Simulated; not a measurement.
# Rb2MoNaF12Tl2Pt, PBE: a self-consistent calculation at fixed positions

Program: an electronic-structure code (development build), plane waves with its own PAW datasets. The cell is a stack of two films. It was generated, and needn't be a real material.

## Input

Lengths are in Å, energies in eV and positions fractional. Keys for the starting density, mixing and convergence are left out.

```yaml
crystal:
  lattice:
    - [6.181432, 0.089438, 0.027383]
    - [3.168171, 5.207045, -0.004158]
    - [0.047874, -0.036034, 10.507414]
  atoms:
    - { symbol: Rb, position: [0.41999, 0.523835, 0.317783] }
    - { symbol: Rb, position: [0.797873, 0.811249, 0.062943] }
    - { symbol: Mo, position: [0.078354, 0.182288, 0.191127] }
    - { symbol: Na, position: [0.784944, 0.798713, 0.454808] }
    - { symbol: F, position: [0.234032, 0.303762, 0.061693] }
    - { symbol: F, position: [0.975529, 0.508882, 0.284542] }
    - { symbol: F, position: [0.958346, 0.01795, 0.302004] }
    - { symbol: F, position: [0.227175, 0.873766, 0.070448] }
    - { symbol: F, position: [0.429659, 0.002378, 0.304916] }
    - { symbol: F, position: [0.759019, 0.355817, 0.068598] }
    - { symbol: F, position: [0.923224, 0.194365, 0.629233] }
    - { symbol: F, position: [0.547934, 0.389872, 0.844833] }
    - { symbol: F, position: [0.617165, 0.864992, 0.851833] }
    - { symbol: F, position: [0.919618, 0.711056, 0.63213] }
    - { symbol: F, position: [0.097635, 0.865164, 0.812054] }
    - { symbol: F, position: [0.43627, 0.175164, 0.633581] }
    - { symbol: Tl, position: [0.073121, 0.40053, 0.82877] }
    - { symbol: Tl, position: [0.410125, 0.726265, 0.622962] }
    - { symbol: Pt, position: [0.774217, 0.010754, 0.721217] }
kpoints:
  mp_grid: { grid: [4, 4, 2], shift: [0.5, 0.0, 0.0] }
magnetization:
  spin_polarized: false
scf:
  occupations: { method: fermi_dirac }
  lower_state_search: "off"
hamiltonian:
  pseudopotentials: { kind: paw }
  xc: pbe
basis:
  ecutwfc: 420
```

## Result

- Free energy: -58092.0169 eV per cell, -3057.4746 eV per atom (its zero depends on the PAW datasets)
- Energy extrapolated to zero smearing: -58091.7650 eV per cell
- Valence electrons: 169
- k-points at the start of the run: 16
- Spin: not polarised

Electrons near each atom are the smooth valence density's integral over a sphere (radii in Å: Rb 1.40, Mo 1.40, Na 1.40, F 0.96, Tl 1.40, Pt 1.40). The spheres may overlap, only waves up to 11 Å⁻¹ are summed, and the values aren't ionic charges.

| Atom | Electrons |
|---|---|
| Rb 1 | 7.45 |
| Rb 2 | 7.51 |
| Mo 3 | 12.81 |
| Na 4 | 8.42 |
| F 5 | 6.69 |
| F 6 | 6.73 |
| F 7 | 6.74 |
| F 8 | 6.66 |
| F 9 | 6.67 |
| F 10 | 6.63 |
| F 11 | 6.67 |
| F 12 | 6.58 |
| F 13 | 6.66 |
| F 14 | 6.85 |
| F 15 | 6.68 |
| F 16 | 6.67 |
| Tl 17 | 11.15 |
| Tl 18 | 11.10 |
| Pt 19 | 17.41 |

Long-wave Fourier components of the smooth valence density, as its integral over the cell times exp(-iG·r), in electrons:

| h k l | d, Å | Re | Im |
|---|---|---|---|
| 0 0 1 | 10.507 | 4.42 | 15.4 |
| 1 1 0 | 5.372 | -7.52 | 3.24 |
| 0 0 2 | 5.253 | -33.9 | -16.1 |
| 1 0 0 | 5.234 | 18.7 | 9.93 |
| 0 1 0 | 5.161 | 19.8 | 0.45 |
| 1 1 1 | 4.791 | -24.6 | -5.11 |
| 1 1 -1 | 4.775 | 22.6 | -13.3 |
| 1 0 1 | 4.706 | -8.49 | -17.0 |
| 1 0 -1 | 4.664 | 23.5 | -0.57 |
| 0 1 -1 | 4.645 | 1.37 | -20.8 |
| 0 1 1 | 4.619 | -14.6 | -7.94 |
| 1 1 2 | 3.764 | -15.4 | -11.9 |
| 1 1 -2 | 3.748 | 3.92 | 3.11 |
| 1 0 2 | 3.729 | -13.2 | -5.74 |

This state isn't known to be the ground state.
